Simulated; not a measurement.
# Eu2Cl2O4H4, a composed functional: a self-consistent calculation at fixed positions

Program: an electronic-structure code (development build), plane waves with its own PAW datasets. The cell is disordered. It was generated, and needn't be a real material.

## Input

Lengths are in Å, energies in eV and positions fractional. Keys for the starting density, mixing and convergence are left out.

```yaml
crystal:
  lattice:
    - [6.782652, 0.343439, -1.103026]
    - [-0.391559, 4.46263, 0.037724]
    - [0.719946, -0.150071, 5.154724]
  atoms:
    - { symbol: Eu, position: [0.578504, 0.046512, 0.796395] }
    - { symbol: Eu, position: [0.981629, 0.576603, 0.01819] }
    - { symbol: Cl, position: [0.542174, 0.532936, 0.415297] }
    - { symbol: Cl, position: [0.143132, 0.071665, 0.677575] }
    - { symbol: O, position: [0.291879, 0.273109, 0.289608] }
    - { symbol: O, position: [0.383079, 0.836368, 0.208513] }
    - { symbol: O, position: [0.654647, 0.128797, 0.298982] }
    - { symbol: O, position: [0.224241, 0.690261, 0.459371] }
    - { symbol: H, position: [0.741909, 0.803471, 0.328137] }
    - { symbol: H, position: [0.909424, 0.027853, 0.382879] }
    - { symbol: H, position: [0.09483, 0.050118, 0.276091] }
    - { symbol: H, position: [0.100072, 0.37585, 0.445668] }
kpoints:
  mp_grid: { grid: [3, 4, 4], shift: [0.5, 0.0, 0.5] }
magnetization:
  spin_polarized: false
scf:
  occupations: { method: fermi_dirac }
  lower_state_search: standard
hamiltonian:
  pseudopotentials: { kind: paw }
  xc: { exchange: r2scan, correlation: pbesol }
basis:
  ecutwfc: 500
```

## Result

- Free energy: -22070.0426 eV per cell, -1839.1702 eV per atom (its zero depends on the PAW datasets)
- Energy extrapolated to zero smearing: -22069.8670 eV per cell
- Valence electrons: 76
- k-points at the start of the run: 24
- Spin: not polarised

Electrons near each atom are the smooth valence density's integral over a sphere (radii in Å: Eu 1.40, Cl 1.28, O 0.95, H 0.66). The spheres may overlap, only waves up to 11 Å⁻¹ are summed, and the values aren't ionic charges.

| Atom | Electrons |
|---|---|
| Eu 1 | 14.58 |
| Eu 2 | 14.59 |
| Cl 3 | 6.29 |
| Cl 4 | 6.30 |
| O 5 | 5.43 |
| O 6 | 5.40 |
| O 7 | 5.50 |
| O 8 | 5.43 |
| H 9 | 0.54 |
| H 10 | 0.53 |
| H 11 | 0.54 |
| H 12 | 0.49 |

Long-wave Fourier components of the smooth valence density, as its integral over the cell times exp(-iG·r), in electrons:

| h k l | d, Å | Re | Im |
|---|---|---|---|
| 1 0 0 | 6.873 | -6.27 | -4.50 |
| 0 0 1 | 5.202 | 1.17 | -6.25 |
| 0 1 0 | 4.474 | 5.64 | 1.17 |
| 1 0 -1 | 4.199 | 16.0 | 7.37 |
| 1 0 1 | 4.099 | 3.72 | 6.92 |
| 1 -1 0 | 3.818 | -19.9 | -2.43 |
| 1 1 0 | 3.685 | -12.2 | 9.94 |
| 0 1 -1 | 3.450 | -6.24 | -7.22 |
| 2 0 0 | 3.437 | 9.15 | -12.3 |
| 0 1 1 | 3.338 | -0.59 | 13.4 |
| 1 -1 1 | 3.099 | -11.7 | -9.01 |
| 1 1 -1 | 3.067 | -14.9 | 8.41 |
| 1 -1 -1 | 3.057 | -13.5 | -2.25 |
| 1 1 1 | 2.951 | -17.7 | -2.11 |

This state isn't known to be the ground state.
